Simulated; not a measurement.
# LiBC4N4, PBE: a self-consistent calculation at fixed positions

Program: an electronic-structure code (development build), plane waves with its own PAW datasets. The cell is strained, with displaced atoms. It was generated, and needn't be a real material.

## Input

Lengths are in Å, energies in eV and positions fractional. Keys for the starting density, mixing and convergence are left out.

```yaml
crystal:
  lattice:
    - [5.29706, 0.124073, -0.157726]
    - [0.124073, 5.375258, -0.112793]
    - [-0.157726, -0.112793, 5.725963]
  atoms:
    - { symbol: Li, position: [0.498304, 0.50187, 0.499934] }
    - { symbol: B, position: [0.997083, 0.002253, 0.99868] }
    - { symbol: C, position: [0.831111, 0.166784, 0.168599] }
    - { symbol: C, position: [0.167409, 0.169246, 0.828007] }
    - { symbol: C, position: [0.168143, 0.831402, 0.167556] }
    - { symbol: C, position: [0.83355, 0.833019, 0.830559] }
    - { symbol: "N", position: [0.71043, 0.286152, 0.288539] }
    - { symbol: "N", position: [0.281639, 0.289328, 0.7149] }
    - { symbol: "N", position: [0.285309, 0.713177, 0.289079] }
    - { symbol: "N", position: [0.707848, 0.711786, 0.706898] }
kpoints:
  mp_grid: { grid: [4, 4, 3], shift: [0.0, 0.5, 0.5] }
magnetization:
  spin_polarized: false
scf:
  occupations: { method: gaussian, width: 0.0141 }
  lower_state_search: "off"
hamiltonian:
  pseudopotentials: { kind: paw }
  xc: pbe
basis:
  ecutwfc: 420
```

## Result

- Free energy: -2900.0984 eV per cell, -290.0098 eV per atom (its zero depends on the PAW datasets)
- Energy extrapolated to zero smearing: -2900.0984 eV per cell
- Valence electrons: 42
- k-points at the start of the run: 24
- Spin: not polarised

Electrons near each atom are the smooth valence density's integral over a sphere (radii in Å: Li 1.40, B 1.15, C 1.06, N 1.02). The spheres may overlap, only waves up to 11 Å⁻¹ are summed, and the values aren't ionic charges.

| Atom | Electrons |
|---|---|
| Li 1 | 3.44 |
| B 2 | 3.91 |
| C 3 | 4.89 |
| C 4 | 4.71 |
| C 5 | 4.97 |
| C 6 | 4.82 |
| N 7 | 5.37 |
| N 8 | 5.30 |
| N 9 | 5.44 |
| N 10 | 5.32 |

Long-wave Fourier components of the smooth valence density, as its integral over the cell times exp(-iG·r), in electrons:

| h k l | d, Å | Re | Im |
|---|---|---|---|
| 0 0 1 | 5.715 | 1.92 | 0.06 |
| 0 1 0 | 5.368 | 2.07 | 0.00 |
| 1 0 0 | 5.287 | 2.10 | -0.09 |
| 1 0 -1 | 3.994 | 7.55 | -0.20 |
| 0 1 -1 | 3.990 | 7.58 | -0.14 |
| 1 1 0 | 3.854 | 7.58 | -0.01 |
| 0 1 1 | 3.839 | 7.57 | -0.29 |
| 1 0 1 | 3.777 | 7.52 | 0.03 |
| 1 -1 0 | 3.685 | 7.23 | 0.34 |
| 1 1 -1 | 3.302 | 0.35 | 20.0 |
| 1 -1 -1 | 3.115 | 0.74 | -19.1 |
| 1 1 1 | 3.099 | 0.82 | -18.7 |
| 1 -1 1 | 3.080 | 0.08 | 18.8 |
| 0 0 2 | 2.858 | -12.7 | -0.07 |

This state isn't known to be the ground state.
